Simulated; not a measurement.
# Ag4Gd2In2, r2SCAN: a self-consistent calculation at fixed positions

Program: an electronic-structure code (development build), plane waves with its own PAW datasets. The cell is strained, with displaced atoms. It was generated, and needn't be a real material.

## Input

Lengths are in Å, energies in eV and positions fractional. Keys for the starting density, mixing and convergence are left out.

```yaml
crystal:
  lattice:
    - [-3.440803, -0.017255, 3.435079]
    - [3.455389, 0.03281, 3.449665]
    - [0.050066, 6.939302, 0.015555]
  atoms:
    - { symbol: Ag, position: [0.986726, 0.497606, 0.257743], spin: 0.0 }
    - { symbol: Ag, position: [0.480278, 0.000647, 0.751338], spin: 0.0 }
    - { symbol: Ag, position: [0.003985, 0.509166, 0.749233], spin: 0.0 }
    - { symbol: Ag, position: [0.511307, 0.994522, 0.242322], spin: 0.0 }
    - { symbol: Gd, position: [0.003086, 0.010798, 0.00324], spin: 7.0 }
    - { symbol: Gd, position: [0.493382, 0.493938, 0.504024], spin: -7.0 }
    - { symbol: In, position: [0.006792, 0.016233, 0.506316], spin: 0.0 }
    - { symbol: In, position: [0.487735, 0.498699, 0.994249], spin: 0.0 }
kpoints:
  mp_grid: { grid: [4, 4, 3], shift: [0.0, 0.0, 0.0] }
magnetization:
  spin_polarized: true
scf:
  occupations: { method: fermi_dirac }
hamiltonian:
  pseudopotentials: { kind: paw }
  xc: r2scan
basis:
  ecutwfc: 500
```

## Result

- Free energy: -60334.7310 eV per cell, -7541.8414 eV per atom (its zero depends on the PAW datasets)
- Energy extrapolated to zero smearing: -60334.6900 eV per cell
- Valence electrons: 138
- k-points at the start of the run: 26
- Spin: collinear
- Total spin moment of the cell: about 0.0 μB

Electrons near each atom are the smooth valence density's integral over a sphere (radii in Å: Ag 1.40, Gd 1.40, In 1.40). The spheres may overlap, only waves up to 11 Å⁻¹ are summed, and the values aren't ionic charges. The spin moments are the program's own, from other spheres that don't overlap.

| Atom | Electrons | Spin moment, μB |
|---|---|---|
| Ag 1 | 18.17 | 0.00 |
| Ag 2 | 18.20 | 0.00 |
| Ag 3 | 18.20 | 0.00 |
| Ag 4 | 18.17 | 0.00 |
| Gd 5 | 15.74 | 7.11 |
| Gd 6 | 15.74 | -7.11 |
| In 7 | 11.52 | 0.00 |
| In 8 | 11.52 | 0.00 |

Long-wave Fourier components of the smooth valence density, as its integral over the cell times exp(-iG·r), in electrons:

| h k l | d, Å | Re | Im |
|---|---|---|---|
| 0 0 1 | 6.939 | 0.06 | 0.99 |
| 0 1 0 | 4.882 | -0.06 | -1.47 |
| 1 0 0 | 4.862 | 0.14 | -2.01 |
| 0 1 1 | 4.018 | 7.98 | 0.01 |
| 1 0 -1 | 3.995 | 0.57 | 0.36 |
| 1 0 1 | 3.969 | 9.68 | -0.49 |
| 0 1 -1 | 3.968 | 8.85 | 1.05 |
| 0 0 2 | 3.469 | -15.3 | -1.02 |
| 1 -1 0 | 3.448 | -15.2 | -0.02 |
| 1 1 0 | 3.442 | -15.3 | -1.96 |
| 1 -1 -1 | 3.106 | -2.59 | 0.02 |
| 1 1 1 | 3.089 | -0.33 | 0.75 |
| 1 1 -1 | 3.078 | 0.34 | -0.60 |
| 1 -1 1 | 3.070 | 2.46 | 1.27 |

This state isn't known to be the ground state.
